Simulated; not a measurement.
# Ba2Zn2P2F2, r2SCAN: a self-consistent calculation at fixed positions

Program: an electronic-structure code (development build), plane waves with its own PAW datasets. The cell is a known structure type with other elements put in, at an estimated volume, with no exact symmetry. It was generated, and needn't be a real material.

## Input

Lengths are in Å, energies in eV and positions fractional. Keys for the starting density, mixing and convergence are left out.

```yaml
crystal:
  lattice:
    - [4.23077751, 0.04887625, -0.06899825]
    - [0.04887625, 4.28097, 0.00535558]
    - [-0.15700039, 0.0121867, 9.61392136]
  atoms:
    - { symbol: Ba, position: [0.25909, 0.269094, 0.331754] }
    - { symbol: Ba, position: [0.785047, 0.736172, 0.674805] }
    - { symbol: Zn, position: [0.298941, 0.761385, 0.006575] }
    - { symbol: Zn, position: [0.776735, 0.209232, 0.002402] }
    - { symbol: P, position: [0.734658, 0.780599, 0.152985] }
    - { symbol: P, position: [0.256739, 0.311176, 0.850465] }
    - { symbol: F, position: [0.249793, 0.76958, 0.522317] }
    - { symbol: F, position: [0.757619, 0.221557, 0.499225] }
kpoints:
  mp_grid: { grid: [4, 4, 2], shift: [0.0, 0.0, 0.0] }
magnetization:
  spin_polarized: false
scf:
  occupations: { method: fermi_dirac, width: 0.0611 }
  lower_state_search: "off"
hamiltonian:
  pseudopotentials: { kind: paw }
  xc: r2scan
basis:
  ecutwfc: 500
```

## Result

- Free energy: -21728.4802 eV per cell, -2716.0600 eV per atom (its zero depends on the PAW datasets)
- Energy extrapolated to zero smearing: -21728.4802 eV per cell
- Valence electrons: 68
- k-points at the start of the run: 20
- Spin: not polarised

Electrons near each atom are the smooth valence density's integral over a sphere (radii in Å: Ba 1.40, Zn 1.40, P 1.39, F 0.96). The spheres may overlap, only waves up to 11 Å⁻¹ are summed, and the values aren't ionic charges.

| Atom | Electrons |
|---|---|
| Ba 1 | 7.32 |
| Ba 2 | 7.36 |
| Zn 3 | 11.31 |
| Zn 4 | 11.23 |
| P 5 | 4.54 |
| P 6 | 4.48 |
| F 7 | 6.73 |
| F 8 | 6.73 |

Long-wave Fourier components of the smooth valence density, as its integral over the cell times exp(-iG·r), in electrons:

| h k l | d, Å | Re | Im |
|---|---|---|---|
| 0 0 1 | 9.610 | 6.28 | 0.42 |
| 0 0 2 | 4.805 | 23.9 | -2.59 |
| 0 1 0 | 4.280 | 3.38 | 0.56 |
| 1 0 0 | 4.228 | -0.56 | 0.21 |
| 1 0 -1 | 3.918 | 1.21 | -1.04 |
| 0 1 1 | 3.914 | -3.61 | -0.70 |
| 0 1 -1 | 3.905 | 6.37 | 1.70 |
| 1 0 1 | 3.824 | -5.46 | 1.87 |
| 1 0 -2 | 3.227 | -9.50 | 0.78 |
| 0 0 3 | 3.203 | 9.96 | 0.46 |
| 0 1 2 | 3.201 | 17.3 | -1.90 |
| 0 1 -2 | 3.191 | -7.12 | 1.23 |
| 1 0 2 | 3.124 | 6.56 | -0.31 |
| 1 1 0 | 3.043 | 16.9 | -0.27 |

This state isn't known to be the ground state.
